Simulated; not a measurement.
# TlC2, PBE: a self-consistent calculation at fixed positions

Program: an electronic-structure code (development build), plane waves with its own PAW datasets. The cell is a crystal's, with a point defect. It was generated, and needn't be a real material.

## Input

Lengths are in Å, energies in eV and positions fractional. Keys for the starting density, mixing and convergence are left out.

```yaml
crystal:
  lattice:
    - [7.760186, 0.157975, -0.373187]
    - [0.078987, 3.99945, 0.033801]
    - [-0.186593, 0.033801, 3.866387]
  atoms:
    - { symbol: Tl, position: [0.003169, 0.011368, 0.011349] }
    - { symbol: C, position: [0.248107, 0.486061, 0.498622] }
    - { symbol: C, position: [0.749764, 0.48774, 0.51335] }
kpoints:
  mp_grid: { grid: [3, 5, 5], shift: [0.5, 0.5, 0.0] }
magnetization:
  spin_polarized: false
scf:
  occupations: { method: fermi_dirac }
  lower_state_search: "off"
hamiltonian:
  pseudopotentials: { kind: paw }
  xc: pbe
basis:
  ecutwfc: 420
```

## Result

- Free energy: -11931.5658 eV per cell, -3977.1886 eV per atom (its zero depends on the PAW datasets)
- Energy extrapolated to zero smearing: -11931.4640 eV per cell
- Valence electrons: 21
- k-points at the start of the run: 38
- Spin: not polarised

Electrons near each atom are the smooth valence density's integral over a sphere (radii in Å: Tl 1.40, C 1.06). The spheres may overlap, only waves up to 11 Å⁻¹ are summed, and the values aren't ionic charges.

| Atom | Electrons |
|---|---|
| Tl 1 | 11.06 |
| C 2 | 2.88 |
| C 3 | 2.87 |

Long-wave Fourier components of the smooth valence density, as its integral over the cell times exp(-iG·r), in electrons:

| h k l | d, Å | Re | Im |
|---|---|---|---|
| 1 0 0 | 7.728 | 11.5 | -0.23 |
| 0 1 0 | 3.996 | 3.22 | -1.08 |
| 2 0 0 | 3.864 | 3.21 | -0.41 |
| 0 0 1 | 3.852 | 3.16 | -0.41 |
| 1 1 0 | 3.611 | 8.03 | -0.75 |
| 1 0 -1 | 3.589 | 8.29 | 0.43 |
| 1 -1 0 | 3.491 | 7.86 | 0.42 |
| 1 0 1 | 3.322 | 7.25 | -0.68 |
| 2 0 -1 | 2.870 | 10.6 | 0.41 |
| 2 1 0 | 2.837 | 10.3 | -0.35 |
| 0 1 1 | 2.802 | 10.1 | -0.74 |
| 0 1 -1 | 2.746 | 9.87 | 0.44 |
| 2 -1 0 | 2.722 | 9.82 | -0.06 |
| 1 1 -1 | 2.671 | 5.94 | -0.13 |

This state isn't known to be the ground state.
